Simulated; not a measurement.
# Li6Tm2Cd4, PBE +U: a self-consistent calculation at fixed positions

Program: an electronic-structure code (development build), plane waves with its own PAW datasets. The cell is a known structure type with other elements put in, at an estimated volume. It was generated, and needn't be a real material.

## Input

Lengths are in Å, energies in eV and positions fractional. Keys for the starting density, mixing and convergence are left out.

```yaml
crystal:
  lattice:
    - [2.19385162, 3.79985799, 6.96237444]
    - [-2.19385162, 3.79985799, 0.0]
    - [2.19385162, 3.79985799, -6.96237444]
  atoms:
    - { symbol: Li, position: [0.49065, 0.3334, 0.84265] }
    - { symbol: Li, position: [0.99065, 0.3334, 0.34265] }
    - { symbol: Li, position: [0.00935, 0.6666, 0.65735] }
    - { symbol: Li, position: [0.50935, 0.6666, 0.15735] }
    - { symbol: Li, position: [0.25, 0.0, 0.75] }
    - { symbol: Li, position: [0.75, 0.0, 0.25] }
    - { symbol: Tm, position: [0.0, 0.0, 0.0] }
    - { symbol: Tm, position: [0.5, 0.0, 0.5] }
    - { symbol: Cd, position: [0.29061, 0.3334, 0.04269] }
    - { symbol: Cd, position: [0.79061, 0.3334, 0.54269] }
    - { symbol: Cd, position: [0.20939, 0.6666, 0.45731] }
    - { symbol: Cd, position: [0.70939, 0.6666, 0.95731] }
kpoints:
  mp_grid: { grid: [3, 5, 3], shift: [0.0, 0.0, 0.0] }
magnetization:
  spin_polarized: true
scf:
  occupations: { method: cold, width: 0.0327 }
hamiltonian:
  pseudopotentials: { kind: paw }
  xc: pbe
  hubbard:
    projectors: all-electron-ortho-atomic
    sites: [{ species: Tm, l: f, u_eff: 3.89 }]
basis:
  ecutwfc: 420
```

## Result

- Free energy: -60069.3756 eV per cell, -5005.7813 eV per atom (its zero depends on the PAW datasets)
- Energy extrapolated to zero smearing: -60069.3759 eV per cell
- Valence electrons: 144
- k-points at the start of the run: 23
- Spin: collinear
- Total spin moment of the cell: about 2.3 μB

Electrons near each atom are the smooth valence density's integral over a sphere (radii in Å: Li 1.40, Tm 1.40, Cd 1.40). The spheres may overlap, only waves up to 11 Å⁻¹ are summed, and the values aren't ionic charges. The spin moments are the program's own, from other spheres that don't overlap.

| Atom | Electrons | Spin moment, μB |
|---|---|---|
| Li 1 | 2.84 | 0.00 |
| Li 2 | 2.84 | 0.00 |
| Li 3 | 2.84 | 0.00 |
| Li 4 | 2.84 | 0.00 |
| Li 5 | 2.72 | 0.01 |
| Li 6 | 2.72 | 0.01 |
| Tm 7 | 20.93 | 1.07 |
| Tm 8 | 20.93 | 1.07 |
| Cd 9 | 18.87 | 0.00 |
| Cd 10 | 18.87 | 0.00 |
| Cd 11 | 18.87 | 0.00 |
| Cd 12 | 18.87 | 0.00 |

Long-wave Fourier components of the smooth valence density, as its integral over the cell times exp(-iG·r), in electrons:

| h k l | d, Å | Re | Im |
|---|---|---|---|
| 1 0 -1 | 6.962 | 31.4 | 0.00 |
| 0 1 0 | 3.800 | 4.69 | 0.00 |
| 1 0 1 | 3.800 | 4.71 | 0.00 |
| 1 1 1 | 3.800 | 4.72 | 0.00 |
| 2 0 -2 | 3.481 | -23.0 | 0.00 |
| 0 0 2 | 3.335 | 75.8 | 0.00 |
| 1 1 -1 | 3.335 | -12.8 | 0.00 |
| 1 -1 -1 | 3.335 | 75.7 | 0.00 |
| 2 0 0 | 3.335 | -12.8 | 0.00 |
| 0 1 2 | 3.335 | -12.8 | 0.00 |
| 2 1 0 | 3.335 | 75.7 | 0.00 |
| 1 0 -3 | 2.567 | 63.5 | 0.00 |
| 2 1 -2 | 2.567 | 50.2 | 0.00 |
| 2 -1 -2 | 2.567 | 63.6 | 0.00 |

This state isn't known to be the ground state. An open f shell has many self-consistent states, and a run often ends in a higher one.
